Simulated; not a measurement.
# ErAg2, PBE: a self-consistent calculation at fixed positions

Program: an electronic-structure code (development build), plane waves with its own PAW datasets. The cell is a known structure type with other elements put in, at an estimated volume. It was generated, and needn't be a real material.

## Input

Lengths are in Å, energies in eV and positions fractional. Keys for the starting density, mixing and convergence are left out.

```yaml
crystal:
  lattice:
    - [0.0, 3.046821, 3.046821]
    - [3.046821, 0.0, 3.046821]
    - [3.046821, 3.046821, 0.0]
  atoms:
    - { symbol: Er, position: [0.0, 0.0, 0.0] }
    - { symbol: Ag, position: [0.25, 0.25, 0.25] }
    - { symbol: Ag, position: [0.75, 0.75, 0.75] }
kpoints:
  mp_grid: { grid: [5, 5, 5], shift: [0.0, 0.0, 0.0] }
magnetization:
  spin_polarized: false
scf:
  occupations: { method: fermi_dirac }
  lower_state_search: "off"
hamiltonian:
  pseudopotentials: { kind: paw }
  xc: pbe
basis:
  ecutwfc: 420
```

## Result

- Free energy: -27264.6863 eV per cell, -9088.2288 eV per atom (its zero depends on the PAW datasets)
- Energy extrapolated to zero smearing: -27264.4087 eV per cell
- Valence electrons: 60
- k-points at the start of the run: 10
- Spin: not polarised

Electrons near each atom are the smooth valence density's integral over a sphere (radii in Å: Er 1.40, Ag 1.40). The spheres may overlap, only waves up to 11 Å⁻¹ are summed, and the values aren't ionic charges.

| Atom | Electrons |
|---|---|
| Er 1 | 20.52 |
| Ag 2 | 18.38 |
| Ag 3 | 18.38 |

Long-wave Fourier components of the smooth valence density, as its integral over the cell times exp(-iG·r), in electrons:

| h k l | d, Å | Re | Im |
|---|---|---|---|
| 0 0 1 | 3.518 | 16.0 | 0.00 |
| 0 1 0 | 3.518 | 16.0 | 0.00 |
| 1 0 0 | 3.518 | 16.0 | 0.00 |
| 1 1 1 | 3.518 | 16.0 | 0.00 |
| 0 1 1 | 3.047 | -10.7 | 0.00 |
| 1 0 1 | 3.047 | -10.7 | 0.00 |
| 1 1 0 | 3.047 | -10.7 | 0.00 |
| 1 2 1 | 2.154 | 29.5 | 0.00 |
| 2 1 1 | 2.154 | 29.5 | 0.00 |
| 0 1 -1 | 2.154 | 29.5 | 0.00 |
| 1 0 -1 | 2.154 | 29.5 | 0.00 |
| 1 1 2 | 2.154 | 29.5 | 0.00 |
| 1 -1 0 | 2.154 | 29.5 | 0.00 |
| 0 1 2 | 1.837 | 9.17 | 0.00 |

This state isn't known to be the ground state.
